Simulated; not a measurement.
# NdH2Rb, LDA: a self-consistent calculation at fixed positions

Program: an electronic-structure code (development build), plane waves with its own PAW datasets. The cell is a known structure type with other elements put in, at an estimated volume. It was generated, and needn't be a real material.

## Input

Lengths are in Å, energies in eV and positions fractional. Keys for the starting density, mixing and convergence are left out.

```yaml
crystal:
  lattice:
    - [1.890939, 3.275203, 0.0]
    - [-1.890939, 3.275203, 0.0]
    - [-1.890939, 1.091731, 6.881441]
  atoms:
    - { symbol: Nd, position: [0.5, 0.0, 0.5] }
    - { symbol: H, position: [0.2327, 0.5346, 0.6981] }
    - { symbol: H, position: [0.7673, 0.4654, 0.3019] }
    - { symbol: Rb, position: [0.0, 0.0, 0.0] }
kpoints:
  mp_grid: { grid: [6, 6, 3], shift: [0.0, 0.0, 0.0] }
magnetization:
  spin_polarized: false
scf:
  occupations: { method: fermi_dirac, width: 0.0132 }
  lower_state_search: "off"
hamiltonian:
  pseudopotentials: { kind: paw }
  xc: lda
basis:
  ecutwfc: 420
```

## Result

- Free energy: -10344.7094 eV per cell, -2586.1774 eV per atom (its zero depends on the PAW datasets)
- Energy extrapolated to zero smearing: -10344.6958 eV per cell
- Valence electrons: 25
- k-points at the start of the run: 34
- Spin: not polarised

Electrons near each atom are the smooth valence density's integral over a sphere (radii in Å: Nd 1.40, H 0.66, Rb 1.40). The spheres may overlap, only waves up to 11 Å⁻¹ are summed, and the values aren't ionic charges.

| Atom | Electrons |
|---|---|
| Nd 1 | 11.50 |
| H 2 | 0.59 |
| H 3 | 0.59 |
| Rb 4 | 7.48 |

Long-wave Fourier components of the smooth valence density, as its integral over the cell times exp(-iG·r), in electrons:

| h k l | d, Å | Re | Im |
|---|---|---|---|
| 0 0 1 | 6.881 | -5.03 | 0.00 |
| 0 0 2 | 3.441 | 11.2 | 0.00 |
| 0 1 1 | 3.235 | -2.32 | 0.00 |
| 1 1 0 | 3.235 | -2.32 | 0.00 |
| 1 0 0 | 3.235 | -2.32 | 0.00 |
| 0 1 0 | 3.122 | 9.70 | 0.00 |
| 1 0 -1 | 3.122 | 9.70 | 0.00 |
| 1 1 1 | 3.122 | 9.70 | 0.00 |
| 0 1 2 | 2.765 | 10.9 | 0.00 |
| 1 0 1 | 2.765 | 10.9 | 0.00 |
| 1 1 -1 | 2.765 | 10.9 | 0.00 |
| 1 0 -2 | 2.566 | -1.46 | 0.00 |
| 0 1 -1 | 2.566 | -1.46 | 0.00 |
| 1 1 2 | 2.566 | -1.46 | 0.00 |

This state isn't known to be the ground state.
